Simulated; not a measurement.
# I6Sr2CuW, a composed functional: a self-consistent calculation at fixed positions

Program: an electronic-structure code (development build), plane waves with its own PAW datasets. The cell is a known structure type with other elements put in, at an estimated volume. It was generated, and needn't be a real material.

## Input

Lengths are in Å, energies in eV and positions fractional. Keys for the starting density, mixing and convergence are left out.

```yaml
crystal:
  lattice:
    - [0.0, 7.322462, 0.0]
    - [7.322462, 0.0, 0.0]
    - [3.661231, 3.661231, -5.675858]
  atoms:
    - { symbol: I, position: [0.2261, 0.2261, 0.5478] }
    - { symbol: I, position: [0.7739, 0.7739, 0.4522] }
    - { symbol: Sr, position: [0.75, 0.25, 0.5] }
    - { symbol: Sr, position: [0.25, 0.75, 0.5] }
    - { symbol: I, position: [0.2872, 0.207, 0.0] }
    - { symbol: I, position: [0.207, 0.7128, 0.0] }
    - { symbol: I, position: [0.7128, 0.793, 0.0] }
    - { symbol: I, position: [0.793, 0.2872, 0.0] }
    - { symbol: Cu, position: [0.5, 0.5, 0.0] }
    - { symbol: W, position: [0.0, 0.0, 0.0] }
kpoints:
  mp_grid: { grid: [3, 3, 3], shift: [0.0, 0.0, 0.0] }
magnetization:
  spin_polarized: false
scf:
  occupations: { method: fermi_dirac, width: 0.0769 }
  lower_state_search: "off"
hamiltonian:
  pseudopotentials: { kind: paw }
  xc: { exchange: { rpw86: 0.87, b88: 0.13 }, correlation: pbesol }
basis:
  ecutwfc: 420
```

## Result

- Free energy: -69728.5329 eV per cell, -6972.8533 eV per atom (its zero depends on the PAW datasets)
- Energy extrapolated to zero smearing: -69728.4591 eV per cell
- Valence electrons: 155
- k-points at the start of the run: 6
- Spin: not polarised

Electrons near each atom are the smooth valence density's integral over a sphere (radii in Å: I 1.40, Sr 1.40, Cu 1.40, W 1.40). The spheres may overlap, only waves up to 11 Å⁻¹ are summed, and the values aren't ionic charges.

| Atom | Electrons |
|---|---|
| I 1 | 15.24 |
| I 2 | 15.24 |
| Sr 3 | 7.92 |
| Sr 4 | 7.92 |
| I 5 | 15.27 |
| I 6 | 15.27 |
| I 7 | 15.27 |
| I 8 | 15.27 |
| Cu 9 | 18.47 |
| W 10 | 12.96 |

Long-wave Fourier components of the smooth valence density, as its integral over the cell times exp(-iG·r), in electrons:

| h k l | d, Å | Re | Im |
|---|---|---|---|
| 0 1 0 | 6.153 | -0.34 | 0.00 |
| 0 1 1 | 6.153 | -0.34 | 0.00 |
| 1 0 0 | 6.153 | -0.34 | 0.00 |
| 1 0 1 | 6.153 | -0.34 | 0.00 |
| 0 0 1 | 5.676 | 44.3 | 0.00 |
| 1 1 1 | 5.178 | 38.6 | 0.00 |
| 1 -1 0 | 5.178 | 38.6 | 0.00 |
| 1 1 0 | 3.825 | 10.7 | 0.00 |
| 1 1 2 | 3.825 | 10.7 | 0.00 |
| 1 -1 1 | 3.825 | 10.7 | 0.00 |
| 1 -1 -1 | 3.825 | 10.7 | 0.00 |
| 0 2 1 | 3.661 | 18.3 | 0.00 |
| 2 0 1 | 3.661 | 18.3 | 0.00 |
| 0 1 2 | 3.362 | -15.7 | 0.00 |

This state isn't known to be the ground state.
